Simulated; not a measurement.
# Ru, PBE: a self-consistent calculation at fixed positions

Program: an electronic-structure code (development build), plane waves with its own PAW datasets. The system is an isolated atom, molecule or cluster in a periodic box.

## Input

Lengths are in Å, energies in eV and positions fractional. Keys for the starting density, mixing and convergence are left out.

```yaml
crystal:
  lattice:
    - [10.808095, 0.0, 0.0]
    - [0.0, 10.846326, 0.0]
    - [0.0, 0.0, 9.902714]
  atoms:
    - { symbol: Ru, position: [0.986078, 0.715594, 0.864244] }
kpoints:
  mp_grid: { grid: [1, 1, 1], shift: [0.0, 0.0, 0.0] }
magnetization:
  spin_polarized: false
scf:
  occupations: { method: fermi_dirac }
  lower_state_search: "off"
hamiltonian:
  pseudopotentials: { kind: paw }
  xc: pbe
basis:
  ecutwfc: 420
```

## Result

- Free energy: -5870.4479 eV per cell, -5870.4479 eV per atom (its zero depends on the PAW datasets)
- Energy extrapolated to zero smearing: -5870.1174 eV per cell
- Valence electrons: 16
- k-points at the start of the run: 1
- Spin: not polarised

Electrons near each atom are the smooth valence density's integral over a sphere (radii in Å: Ru 1.40). The spheres may overlap, only waves up to 11 Å⁻¹ are summed, and the values aren't ionic charges.

| Atom | Electrons |
|---|---|
| Ru 1 | 14.58 |

Long-wave Fourier components of the smooth valence density, as its integral over the cell times exp(-iG·r), in electrons:

| h k l | d, Å | Re | Im |
|---|---|---|---|
| 0 1 0 | 10.846 | -3.28 | 14.9 |
| 1 0 0 | 10.808 | 15.2 | 1.34 |
| 0 0 1 | 9.903 | 9.97 | 11.4 |
| 1 1 0 | 7.656 | -4.38 | 14.0 |
| 1 -1 0 | 7.656 | -1.88 | -14.5 |
| 0 1 1 | 7.313 | -12.7 | 6.98 |
| 0 1 -1 | 7.313 | 8.63 | 11.7 |
| 1 0 1 | 7.301 | 8.55 | 11.7 |
| 1 0 -1 | 7.301 | 10.5 | -10.1 |
| 1 1 1 | 6.057 | -12.8 | 5.60 |
| 1 1 -1 | 6.057 | 7.27 | 11.9 |
| 1 -1 1 | 6.057 | 9.23 | -10.4 |
| 1 -1 -1 | 6.057 | -11.6 | -7.74 |
| 0 2 0 | 5.423 | -12.3 | -5.65 |

This state isn't known to be the ground state.
